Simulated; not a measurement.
# Rh2Pr2, PBE: a self-consistent calculation at fixed positions

Program: an electronic-structure code (development build), plane waves with its own PAW datasets. The cell is a known structure type with other elements put in, at an estimated volume. It was generated, and needn't be a real material.

## Input

Lengths are in Å, energies in eV and positions fractional. Keys for the starting density, mixing and convergence are left out.

```yaml
crystal:
  lattice:
    - [3.48118179, 3.48118179, 0.0]
    - [0.0, 3.48118179, 3.48118179]
    - [3.48118179, 0.0, 3.48118179]
  atoms:
    - { symbol: Rh, position: [0.25, 0.25, 0.25] }
    - { symbol: Rh, position: [0.75, 0.75, 0.75] }
    - { symbol: Pr, position: [0.0, 0.0, 0.0] }
    - { symbol: Pr, position: [0.5, 0.5, 0.5] }
kpoints:
  mp_grid: { grid: [5, 5, 5], shift: [0.0, 0.0, 0.0] }
magnetization:
  spin_polarized: true
scf:
  occupations: { method: tetrahedron }
hamiltonian:
  pseudopotentials: { kind: paw }
  xc: pbe
basis:
  ecutwfc: 420
```

## Result

- Free energy: -26677.3714 eV per cell, -6669.3429 eV per atom (its zero depends on the PAW datasets)
- Valence electrons: 60
- k-points at the start of the run: 63 (the crystal's symmetry wasn't imposed)
- Spin: collinear
- Total spin moment of the cell: about 3.9 μB

Electrons near each atom are the smooth valence density's integral over a sphere (radii in Å: Rh 1.40, Pr 1.40). The spheres may overlap, only waves up to 11 Å⁻¹ are summed, and the values aren't ionic charges. The spin moments are the program's own, from other spheres that don't overlap.

| Atom | Electrons | Spin moment, μB |
|---|---|---|
| Rh 1 | 16.24 | -0.25 |
| Rh 2 | 16.24 | -0.25 |
| Pr 3 | 10.59 | 2.01 |
| Pr 4 | 10.59 | 2.01 |

Long-wave Fourier components of the smooth valence density, as the integral over the cell of the density times exp(-iG·r), in electrons:

| h k l | d, Å | Re | Im |
|---|---|---|---|
| 0 1 1 | 3.481 | -10.5 | 0.00 |
| 1 0 1 | 3.481 | -10.5 | 0.00 |
| 1 1 0 | 3.481 | -10.5 | 0.00 |
| 0 1 -1 | 2.462 | 25.7 | 0.00 |
| 1 0 -1 | 2.462 | 25.7 | 0.00 |
| 1 1 2 | 2.462 | 25.7 | 0.00 |
| 1 2 1 | 2.462 | 25.7 | 0.00 |
| 1 -1 0 | 2.462 | 25.7 | 0.00 |
| 2 1 1 | 2.462 | 25.7 | 0.00 |
| 0 0 2 | 2.010 | -8.34 | 0.00 |
| 0 2 0 | 2.010 | -8.35 | 0.00 |
| 2 0 0 | 2.010 | -8.35 | 0.00 |
| 2 2 2 | 2.010 | -8.35 | 0.00 |
| 0 2 2 | 1.741 | 13.3 | 0.00 |

This state isn't known to be the ground state. An open f shell has many self-consistent states, and a run often ends in a higher one.
